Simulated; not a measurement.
# F6CuK2Na, a composed functional: a self-consistent calculation at fixed positions

Program: an electronic-structure code (development build), plane waves with its own PAW datasets. The cell is a known structure type with other elements put in, then strained and with its atoms displaced. It was generated, and needn't be a real material.

## Input

Lengths are in Å, energies in eV and positions fractional. Keys for the starting density, mixing and convergence are left out.

```yaml
crystal:
  lattice:
    - [-0.015815, 5.726659, 0.180274]
    - [5.722371, -0.015815, 0.079195]
    - [2.795304, 2.723455, -3.875402]
  atoms:
    - { symbol: F, position: [0.231554, 0.278887, 0.509118] }
    - { symbol: F, position: [0.750561, 0.769425, 0.475669] }
    - { symbol: Cu, position: [0.00021, 0.940316, 0.998646] }
    - { symbol: K, position: [0.757702, 0.241155, 0.505443] }
    - { symbol: K, position: [0.191877, 0.679997, 0.569678] }
    - { symbol: F, position: [0.238037, 0.217646, 0.94769] }
    - { symbol: F, position: [0.229536, 0.752375, 0.000696] }
    - { symbol: F, position: [0.817891, 0.753263, 0.00193] }
    - { symbol: F, position: [0.785753, 0.203375, 0.027863] }
    - { symbol: Na, position: [0.539236, 0.465073, 0.980917] }
kpoints:
  mp_grid: { grid: [4, 4, 5], shift: [0.0, 0.5, 0.0] }
magnetization:
  spin_polarized: false
scf:
  occupations: { method: fermi_dirac }
  lower_state_search: "off"
hamiltonian:
  pseudopotentials: { kind: paw }
  xc: { exchange: { b88: 0.82, rpbe: 0.18 }, correlation: pbe }
basis:
  ecutwfc: 420
```

## Result

- Free energy: -16067.9002 eV per cell, -1606.7900 eV per atom (its zero depends on the PAW datasets)
- Energy extrapolated to zero smearing: -16067.8319 eV per cell
- Valence electrons: 88
- k-points at the start of the run: 40
- Spin: not polarised

Electrons near each atom are the smooth valence density's integral over a sphere (radii in Å: F 0.96, Cu 1.40, K 1.40, Na 1.40). The spheres may overlap, only waves up to 11 Å⁻¹ are summed, and the values aren't ionic charges.

| Atom | Electrons |
|---|---|
| F 1 | 6.73 |
| F 2 | 6.74 |
| Cu 3 | 21.63 |
| K 4 | 7.86 |
| K 5 | 7.90 |
| F 6 | 6.70 |
| F 7 | 6.78 |
| F 8 | 7.06 |
| F 9 | 6.73 |
| Na 10 | 8.65 |

Long-wave Fourier components of the smooth valence density, as its integral over the cell times exp(-iG·r), in electrons:

| h k l | d, Å | Re | Im |
|---|---|---|---|
| 1 0 0 | 4.800 | 18.1 | 1.61 |
| 0 1 0 | 4.717 | 8.35 | 4.06 |
| 0 1 1 | 4.591 | 13.9 | 4.20 |
| 1 0 1 | 4.515 | 17.8 | 0.59 |
| 1 -1 0 | 4.058 | 21.3 | -6.50 |
| 1 1 1 | 4.030 | 24.1 | 3.14 |
| 0 0 1 | 3.998 | 23.0 | 4.11 |
| 1 1 0 | 2.936 | 18.0 | 11.5 |
| 1 -1 -1 | 2.885 | 16.7 | -12.6 |
| 0 2 1 | 2.860 | 15.6 | 7.59 |
| 2 0 1 | 2.859 | 22.4 | 3.61 |
| 1 -1 1 | 2.812 | 18.2 | -11.4 |
| 1 1 2 | 2.749 | 20.3 | 3.24 |
| 2 1 1 | 2.481 | -1.30 | 5.37 |

This state isn't known to be the ground state.
